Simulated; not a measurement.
# C2H4Br2F2, a composed functional: a self-consistent calculation at fixed positions

Program: an electronic-structure code (development build), plane waves with its own PAW datasets. The cell is a known structure type with other elements put in, then strained and with its atoms displaced. It was generated, and needn't be a real material.

## Input

Lengths are in Å, energies in eV and positions fractional. Keys for the starting density, mixing and convergence are left out.

```yaml
crystal:
  lattice:
    - [6.852718, -0.024527, -0.010455]
    - [-0.015032, 4.166053, -0.040826]
    - [-1.595616, -0.041259, 4.873022]
  atoms:
    - { symbol: C, position: [0.18668, 0.85141, 0.359039] }
    - { symbol: C, position: [0.807609, 0.36569, 0.640788] }
    - { symbol: H, position: [0.152807, 0.618752, 0.306061] }
    - { symbol: H, position: [0.852724, 0.10489, 0.709754] }
    - { symbol: H, position: [0.264345, 0.889848, 0.568683] }
    - { symbol: H, position: [0.741895, 0.380835, 0.437784] }
    - { symbol: Br, position: [0.36826, 0.999109, 0.165404] }
    - { symbol: Br, position: [0.62947, 0.509246, 0.832519] }
    - { symbol: F, position: [0.009455, 0.056004, 0.267613] }
    - { symbol: F, position: [0.982861, 0.557071, 0.74243] }
kpoints:
  mp_grid: { grid: [2, 3, 2], shift: [0, 0, 0] }
magnetization:
  spin_polarized: false
scf:
  occupations: { method: fermi_dirac, width: 0.033 }
hamiltonian:
  pseudopotentials: { kind: paw }
  xc:
    exchange: pbe
    correlation: pbe
    exx: { coeff: 0.363, omega: 0.314 }
basis:
  ecutwfc: 420
```

## Result

The hybrid ran on the mesh above. Its free energy and density were then corrected to a 3×4×4 mesh, by adding the change that a PBE run showed between the two meshes.

- Free energy: -7752.2845 eV per cell, -775.2284 eV per atom (its zero depends on the PAW datasets)
- Valence electrons: 40
- k-points at the start of the run: 8
- Spin: not polarised

Electrons near each atom are the smooth valence density's integral over a sphere (radii in Å: C 1.06, H 0.66, Br 1.40, F 0.96). The spheres may overlap, only waves up to 11 Å⁻¹ are summed, and the values aren't ionic charges.

| Atom | Electrons |
|---|---|
| C 1 | 4.58 |
| C 2 | 4.68 |
| H 3 | 0.99 |
| H 4 | 0.80 |
| H 5 | 0.94 |
| H 6 | 1.01 |
| Br 7 | 6.23 |
| Br 8 | 6.28 |
| F 9 | 6.80 |
| F 10 | 6.85 |

Long-wave Fourier components of the smooth valence density, as its integral over the cell times exp(-iG·r), in electrons:

| h k l | d, Å | Re | Im |
|---|---|---|---|
| 1 0 0 | 6.509 | 8.84 | 0.30 |
| 0 0 1 | 4.870 | -1.97 | 0.12 |
| 1 0 -1 | 4.661 | 6.28 | 0.09 |
| 0 1 0 | 4.165 | -0.09 | 0.48 |
| 1 -1 0 | 3.529 | -4.85 | -9.28 |
| 1 1 0 | 3.488 | 4.98 | -9.21 |
| 1 0 1 | 3.420 | -13.9 | -0.12 |
| 2 0 0 | 3.254 | 5.33 | 0.46 |
| 2 0 -1 | 3.209 | 2.28 | 0.19 |
| 0 1 -1 | 3.196 | 0.51 | 16.9 |
| 0 1 1 | 3.135 | -0.89 | -16.3 |
| 1 1 -1 | 3.120 | -1.65 | 7.41 |
| 1 -1 -1 | 3.091 | 0.33 | 6.86 |
| 1 -1 1 | 2.670 | 4.99 | -6.27 |

This state isn't known to be the ground state.
